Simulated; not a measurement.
# Ru3Er3I3, RPBE: a self-consistent calculation at fixed positions

Program: an electronic-structure code (development build), plane waves with its own PAW datasets. The cell is a known structure type with other elements put in, then strained and with its atoms displaced. It was generated, and needn't be a real material.

## Input

Lengths are in Å, energies in eV and positions fractional. Keys for the starting density, mixing and convergence are left out.

```yaml
crystal:
  lattice:
    - [3.955959, 7.183629, -0.130584]
    - [-3.921946, 7.163992, -0.243485]
    - [0.062021, -0.118641, 4.653009]
  atoms:
    - { symbol: Ru, position: [0.246854, 0.761256, 0.990289] }
    - { symbol: Ru, position: [0.743673, 0.002106, 0.990897] }
    - { symbol: Ru, position: [0.004878, 0.243798, 0.016666] }
    - { symbol: Er, position: [0.590677, 0.424403, 0.535612] }
    - { symbol: Er, position: [0.400724, 0.010165, 0.512748] }
    - { symbol: Er, position: [0.001961, 0.576809, 0.506728] }
    - { symbol: I, position: [0.001059, 0.011281, 0.540458] }
    - { symbol: I, position: [0.340226, 0.334449, 0.985465] }
    - { symbol: I, position: [0.654038, 0.689799, 0.01384] }
kpoints:
  mp_grid: { grid: [3, 3, 4], shift: [0.0, 0.5, 0.0] }
magnetization:
  spin_polarized: false
scf:
  occupations: { method: fermi_dirac }
  lower_state_search: "off"
hamiltonian:
  pseudopotentials: { kind: paw }
  xc: rpbe
basis:
  ecutwfc: 420
```

## Result

- Free energy: -76514.6292 eV per cell, -8501.6255 eV per atom (its zero depends on the PAW datasets)
- Energy extrapolated to zero smearing: -76513.6420 eV per cell
- Valence electrons: 165
- k-points at the start of the run: 19
- Spin: not polarised

Electrons near each atom are the smooth valence density's integral over a sphere (radii in Å: Ru 1.40, Er 1.40, I 1.40). The spheres may overlap, only waves up to 11 Å⁻¹ are summed, and the values aren't ionic charges.

| Atom | Electrons |
|---|---|
| Ru 1 | 14.73 |
| Ru 2 | 14.72 |
| Ru 3 | 14.73 |
| Er 4 | 19.89 |
| Er 5 | 19.91 |
| Er 6 | 19.89 |
| I 7 | 15.00 |
| I 8 | 15.07 |
| I 9 | 15.07 |

Long-wave Fourier components of the smooth valence density, as its integral over the cell times exp(-iG·r), in electrons:

| h k l | d, Å | Re | Im |
|---|---|---|---|
| 1 1 0 | 7.167 | -0.53 | -4.06 |
| 1 0 0 | 6.920 | -0.33 | -1.99 |
| 0 1 0 | 6.885 | 2.55 | -1.43 |
| 0 0 1 | 4.647 | -1.17 | 9.82 |
| 2 1 0 | 4.096 | 2.45 | 7.57 |
| 1 2 0 | 4.074 | 4.62 | -10.2 |
| 1 1 -1 | 3.994 | 2.96 | -2.27 |
| 0 1 -1 | 3.943 | 1.70 | 1.35 |
| 1 -1 0 | 3.938 | 4.95 | -7.10 |
| 1 0 -1 | 3.859 | -3.71 | 2.36 |
| 1 0 1 | 3.857 | -2.46 | -1.13 |
| 1 1 1 | 3.810 | -2.58 | 9.19 |
| 0 1 1 | 3.767 | 4.96 | 3.15 |
| 2 2 0 | 3.583 | 20.7 | -4.42 |

This state isn't known to be the ground state.
